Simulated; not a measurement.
# Ca4Si4Mg4, r2SCAN: a self-consistent calculation at fixed positions

Program: an electronic-structure code (development build), plane waves with its own PAW datasets. The cell matches entry 4000954 of the Crystallography Open Database, at 1.005 times its volume per atom.

## Input

Lengths are in Å, energies in eV and positions fractional. Keys for the starting density, mixing and convergence are left out.

```yaml
crystal:
  lattice:
    - [7.487787, 0.0, 0.0]
    - [0.0, 4.434655, 0.0]
    - [0.0, 0.0, 8.328901]
  atoms:
    - { symbol: Ca, position: [0.01945, 0.25, 0.68077] }
    - { symbol: Ca, position: [0.48055, 0.75, 0.18077] }
    - { symbol: Ca, position: [0.51945, 0.25, 0.81923] }
    - { symbol: Ca, position: [0.98055, 0.75, 0.31923] }
    - { symbol: Si, position: [0.27073, 0.25, 0.38565] }
    - { symbol: Si, position: [0.22927, 0.75, 0.88565] }
    - { symbol: Si, position: [0.77073, 0.25, 0.11435] }
    - { symbol: Si, position: [0.72927, 0.75, 0.61435] }
    - { symbol: Mg, position: [0.14423, 0.25, 0.06378] }
    - { symbol: Mg, position: [0.35577, 0.75, 0.56378] }
    - { symbol: Mg, position: [0.64423, 0.25, 0.43622] }
    - { symbol: Mg, position: [0.85577, 0.75, 0.93622] }
kpoints:
  mp_grid: { grid: [3, 4, 2], shift: [0.0, 0.0, 0.0] }
magnetization:
  spin_polarized: false
scf:
  occupations: { method: fermi_dirac }
  lower_state_search: "off"
hamiltonian:
  pseudopotentials: { kind: paw }
  xc: r2scan
basis:
  ecutwfc: 500
```

## Result

- Free energy: -17554.5145 eV per cell, -1462.8762 eV per atom (its zero depends on the PAW datasets)
- Energy extrapolated to zero smearing: -17554.4961 eV per cell
- Valence electrons: 96
- k-points at the start of the run: 12
- Spin: not polarised

Electrons near each atom are the smooth valence density's integral over a sphere (radii in Å: Ca 1.40, Si 1.40, Mg 1.40). The spheres may overlap, only waves up to 11 Å⁻¹ are summed, and the values aren't ionic charges.

| Atom | Electrons |
|---|---|
| Ca 1 | 8.41 |
| Ca 2 | 8.41 |
| Ca 3 | 8.41 |
| Ca 4 | 8.41 |
| Si 5 | 3.26 |
| Si 6 | 3.26 |
| Si 7 | 3.26 |
| Si 8 | 3.26 |
| Mg 9 | 8.96 |
| Mg 10 | 8.96 |
| Mg 11 | 8.96 |
| Mg 12 | 8.96 |

Long-wave Fourier components of the smooth valence density, as its integral over the cell times exp(-iG·r), in electrons:

| h k l | d, Å | Re | Im |
|---|---|---|---|
| 1 0 1 | 5.568 | 7.54 | 0.00 |
| 1 0 -1 | 5.568 | 7.54 | 0.00 |
| 0 0 2 | 4.165 | 5.58 | 0.00 |
| 0 1 1 | 3.914 | 6.77 | 0.00 |
| 0 1 -1 | 3.914 | -6.77 | 0.00 |
| 2 0 0 | 3.744 | 10.7 | 0.00 |
| 1 0 2 | 3.639 | -12.5 | 0.00 |
| 1 0 -2 | 3.639 | 12.5 | 0.00 |
| 1 1 1 | 3.469 | -15.7 | 0.00 |
| 1 1 -1 | 3.469 | -15.7 | 0.00 |
| 1 -1 1 | 3.469 | 15.7 | 0.00 |
| 1 -1 -1 | 3.469 | 15.7 | 0.00 |
| 2 0 1 | 3.415 | -4.74 | 0.00 |
| 2 0 -1 | 3.415 | 4.74 | 0.00 |

This state isn't known to be the ground state.
